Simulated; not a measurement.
# Pr4Cl2N6C2, PBE: a self-consistent calculation at fixed positions

Program: an electronic-structure code (development build), plane waves with its own PAW datasets. The cell is a known structure type with other elements put in, then strained and with its atoms displaced. It was generated, and needn't be a real material.

## Input

Lengths are in Å, energies in eV and positions fractional. Keys for the starting density, mixing and convergence are left out.

```yaml
crystal:
  lattice:
    - [6.725816, 4.806065, 0.002305]
    - [6.735327, -4.819383, 0.002752]
    - [-0.001494, 0.000185, -3.978437]
  atoms:
    - { symbol: Pr, position: [0.363811, 0.359507, 0.997373] }
    - { symbol: Pr, position: [0.636095, 0.637479, 0.009443] }
    - { symbol: Pr, position: [0.215038, 0.788128, 0.498088] }
    - { symbol: Pr, position: [0.791961, 0.212738, 0.506681] }
    - { symbol: Cl, position: [0.111143, 0.120749, 0.004857] }
    - { symbol: Cl, position: [0.872647, 0.876686, 0.996831] }
    - { symbol: "N", position: [0.333921, 0.660139, 0.992509] }
    - { symbol: "N", position: [0.657164, 0.344653, 0.997395] }
    - { symbol: "N", position: [0.493685, 0.158878, 0.497889] }
    - { symbol: "N", position: [0.505655, 0.843475, 0.498886] }
    - { symbol: "N", position: [0.148334, 0.502959, 0.505318] }
    - { symbol: "N", position: [0.843708, 0.503042, 0.50652] }
    - { symbol: C, position: [0.490175, 0.010799, 0.497534] }
    - { symbol: C, position: [0.003212, 0.497157, 0.500103] }
kpoints:
  mp_grid: { grid: [3, 3, 5], shift: [0.5, 0.5, 0.5] }
magnetization:
  spin_polarized: false
scf:
  occupations: { method: fermi_dirac }
  lower_state_search: "off"
hamiltonian:
  pseudopotentials: { kind: paw }
  xc: pbe
basis:
  ecutwfc: 420
```

## Result

- Free energy: -32718.2600 eV per cell, -2337.0186 eV per atom (its zero depends on the PAW datasets)
- Energy extrapolated to zero smearing: -32717.3140 eV per cell
- Valence electrons: 104
- k-points at the start of the run: 23
- Spin: not polarised

Electrons near each atom are the smooth valence density's integral over a sphere (radii in Å: Pr 1.40, Cl 1.28, N 1.02, C 1.06). The spheres may overlap, only waves up to 11 Å⁻¹ are summed, and the values aren't ionic charges.

| Atom | Electrons |
|---|---|
| Pr 1 | 10.42 |
| Pr 2 | 10.40 |
| Pr 3 | 10.46 |
| Pr 4 | 10.42 |
| Cl 5 | 6.21 |
| Cl 6 | 6.20 |
| N 7 | 4.81 |
| N 8 | 4.81 |
| N 9 | 5.31 |
| N 10 | 5.09 |
| N 11 | 5.34 |
| N 12 | 5.18 |
| C 13 | 4.83 |
| C 14 | 5.03 |

Long-wave Fourier components of the smooth valence density, as its integral over the cell times exp(-iG·r), in electrons:

| h k l | d, Å | Re | Im |
|---|---|---|---|
| 0 1 0 | 7.837 | -9.66 | -0.11 |
| 1 0 0 | 7.822 | -9.21 | 0.07 |
| 1 1 0 | 6.731 | 10.4 | -0.38 |
| 1 -1 0 | 4.813 | -6.72 | -0.09 |
| 1 2 0 | 4.070 | 13.6 | -0.14 |
| 2 1 0 | 4.064 | 14.4 | -0.64 |
| 0 0 1 | 3.978 | -3.67 | 0.30 |
| 0 2 0 | 3.918 | -9.06 | -0.32 |
| 2 0 0 | 3.911 | -7.98 | 0.62 |
| 0 1 -1 | 3.548 | -7.16 | 0.43 |
| 0 1 1 | 3.547 | -6.21 | -0.19 |
| 1 0 -1 | 3.547 | -6.90 | 0.01 |
| 1 0 1 | 3.546 | -6.98 | 0.74 |
| 1 1 -1 | 3.426 | 7.35 | 0.06 |

This state isn't known to be the ground state.
